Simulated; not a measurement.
# K4O6Te2, PBE: a self-consistent calculation at fixed positions

Program: an electronic-structure code (development build), plane waves with its own PAW datasets. The cell is a slab in vacuum. It was generated, and needn't be a real material.

## Input

Lengths are in Å, energies in eV and positions fractional. Keys for the starting density, mixing and convergence are left out.

```yaml
crystal:
  lattice:
    - [6.081792, 0.0, 0.0]
    - [2.91971, -8.60605, 0.0]
    - [0.0, 0.0, 20.63495849]
  atoms:
    - { symbol: K, position: [0.319263, 0.359461, 0.58807768] }
    - { symbol: O, position: [0.923402, 0.950212, 0.52070043] }
    - { symbol: O, position: [0.409766, 0.79152, 0.41192232] }
    - { symbol: O, position: [0.183522, 0.106783, 0.58059457] }
    - { symbol: O, position: [0.364924, 0.3762, 0.45133601] }
    - { symbol: O, position: [0.882126, 0.543516, 0.54692677] }
    - { symbol: O, position: [0.427632, 0.611935, 0.5735295] }
    - { symbol: K, position: [0.722731, 0.434968, 0.43680903] }
    - { symbol: K, position: [0.543701, 0.863514, 0.51323486] }
    - { symbol: Te, position: [0.88584, 0.13349, 0.53396744] }
    - { symbol: Te, position: [0.415711, 0.166472, 0.4226555] }
    - { symbol: K, position: [0.171474, 0.639171, 0.48183122] }
kpoints:
  mp_grid: { grid: [3, 2, 1], shift: [0.0, 0.0, 0.0] }
magnetization:
  spin_polarized: false
scf:
  occupations: { method: fermi_dirac }
  lower_state_search: "off"
hamiltonian:
  pseudopotentials: { kind: paw }
  xc: pbe
efield:
  axis: 3
  dipole_correction: true
basis:
  ecutwfc: 420
```

## Result

- Free energy: -23503.7981 eV per cell, -1958.6498 eV per atom (its zero depends on the PAW datasets)
- Energy extrapolated to zero smearing: -23503.4466 eV per cell
- Valence electrons: 104
- k-points at the start of the run: 4
- Spin: not polarised

Electrons near each atom are the smooth valence density's integral over a sphere (radii in Å: K 1.40, O 0.95, Te 1.40). The spheres may overlap, only waves up to 11 Å⁻¹ are summed, and the values aren't ionic charges.

| Atom | Electrons |
|---|---|
| K 1 | 7.85 |
| O 2 | 5.89 |
| O 3 | 5.31 |
| O 4 | 5.51 |
| O 5 | 5.63 |
| O 6 | 5.29 |
| O 7 | 5.29 |
| K 8 | 7.87 |
| K 9 | 7.90 |
| Te 10 | 15.02 |
| Te 11 | 14.14 |
| K 12 | 7.95 |

Long-wave Fourier components of the smooth valence density, as its integral over the cell times exp(-iG·r), in electrons:

| h k l | d, Å | Re | Im |
|---|---|---|---|
| 0 0 1 | 20.635 | -95.6 | 0.09 |
| 0 0 2 | 10.318 | 73.1 | -0.70 |
| 0 1 0 | 8.606 | 2.02 | -15.2 |
| 0 1 1 | 7.943 | -2.56 | 12.4 |
| 0 1 -1 | 7.943 | -1.96 | 13.5 |
| 0 0 3 | 6.878 | -43.2 | 2.05 |
| 0 1 2 | 6.609 | 3.83 | -7.07 |
| 0 1 -2 | 6.609 | 2.12 | -6.89 |
| 1 0 0 | 5.759 | -11.8 | -10.7 |
| 1 1 0 | 5.709 | 3.31 | 2.81 |
| 1 0 1 | 5.547 | 8.64 | 17.9 |
| 1 0 -1 | 5.547 | 9.47 | -1.58 |
| 1 1 1 | 5.502 | -2.81 | 1.06 |
| 1 1 -1 | 5.502 | -5.23 | -7.12 |

This state isn't known to be the ground state.
